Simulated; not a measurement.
# Tl4S4Sb, revPBE: a self-consistent calculation at fixed positions

Program: an electronic-structure code (development build), plane waves with its own PAW datasets. The cell is a crystal's, with a point defect. It was generated, and needn't be a real material.

## Input

Lengths are in Å, energies in eV and positions fractional. Keys for the starting density, mixing and convergence are left out.

```yaml
crystal:
  lattice:
    - [-4.1811, 4.026743, 3.554593]
    - [4.190376, -4.090376, 3.638073]
    - [4.170921, 4.080198, -3.627453]
  atoms:
    - { symbol: Tl, position: [0.764266, 0.304009, 0.52138] }
    - { symbol: Tl, position: [0.254319, 0.757466, 0.505642] }
    - { symbol: Tl, position: [0.251241, 0.242401, 0.98567] }
    - { symbol: Tl, position: [0.751145, 0.740435, 0.009812] }
    - { symbol: S, position: [0.679679, 0.171024, 0.859244] }
    - { symbol: S, position: [0.167142, 0.322633, 0.489345] }
    - { symbol: S, position: [0.339047, 0.836817, 0.143649] }
    - { symbol: S, position: [0.809666, 0.680343, 0.492478] }
    - { symbol: Sb, position: [0.665099, 0.886154, 0.635468] }
kpoints:
  mp_grid: { grid: [4, 4, 3], shift: [0.0, 0.0, 0.5] }
magnetization:
  spin_polarized: false
scf:
  occupations: { method: fermi_dirac, width: 0.0719 }
  lower_state_search: "off"
hamiltonian:
  pseudopotentials: { kind: paw }
  xc: revpbe
basis:
  ecutwfc: 420
```

## Result

- Free energy: -55922.4341 eV per cell, -6213.6038 eV per atom (its zero depends on the PAW datasets)
- Energy extrapolated to zero smearing: -55922.3950 eV per cell
- Valence electrons: 91
- k-points at the start of the run: 26
- Spin: not polarised

Electrons near each atom are the smooth valence density's integral over a sphere (radii in Å: Tl 1.40, S 1.32, Sb 1.40). The spheres may overlap, only waves up to 11 Å⁻¹ are summed, and the values aren't ionic charges.

| Atom | Electrons |
|---|---|
| Tl 1 | 11.30 |
| Tl 2 | 11.56 |
| Tl 3 | 11.14 |
| Tl 4 | 11.16 |
| S 5 | 5.59 |
| S 6 | 5.14 |
| S 7 | 5.10 |
| S 8 | 5.43 |
| Sb 9 | 13.87 |

Long-wave Fourier components of the smooth valence density, as its integral over the cell times exp(-iG·r), in electrons:

| h k l | d, Å | Re | Im |
|---|---|---|---|
| 1 -1 0 | 5.827 | -1.16 | 9.22 |
| 0 0 1 | 5.813 | -11.9 | 10.9 |
| 0 1 0 | 5.459 | 6.86 | 8.59 |
| 1 0 -1 | 5.446 | 10.6 | -2.44 |
| 0 1 -1 | 5.428 | 0.96 | -12.6 |
| 1 0 0 | 5.333 | -6.04 | 10.9 |
| 1 -1 -1 | 4.181 | 32.4 | -6.24 |
| 1 -1 1 | 4.053 | 16.4 | -5.97 |
| 1 1 -1 | 3.596 | -9.84 | 6.80 |
| 1 -2 0 | 3.318 | 1.80 | 6.65 |
| 1 0 -2 | 3.306 | -2.38 | -6.29 |
| 0 1 1 | 3.291 | 3.01 | 0.46 |
| 2 -1 -1 | 3.290 | -8.11 | 8.19 |
| 1 -2 1 | 3.278 | -5.80 | 1.86 |

This state isn't known to be the ground state.
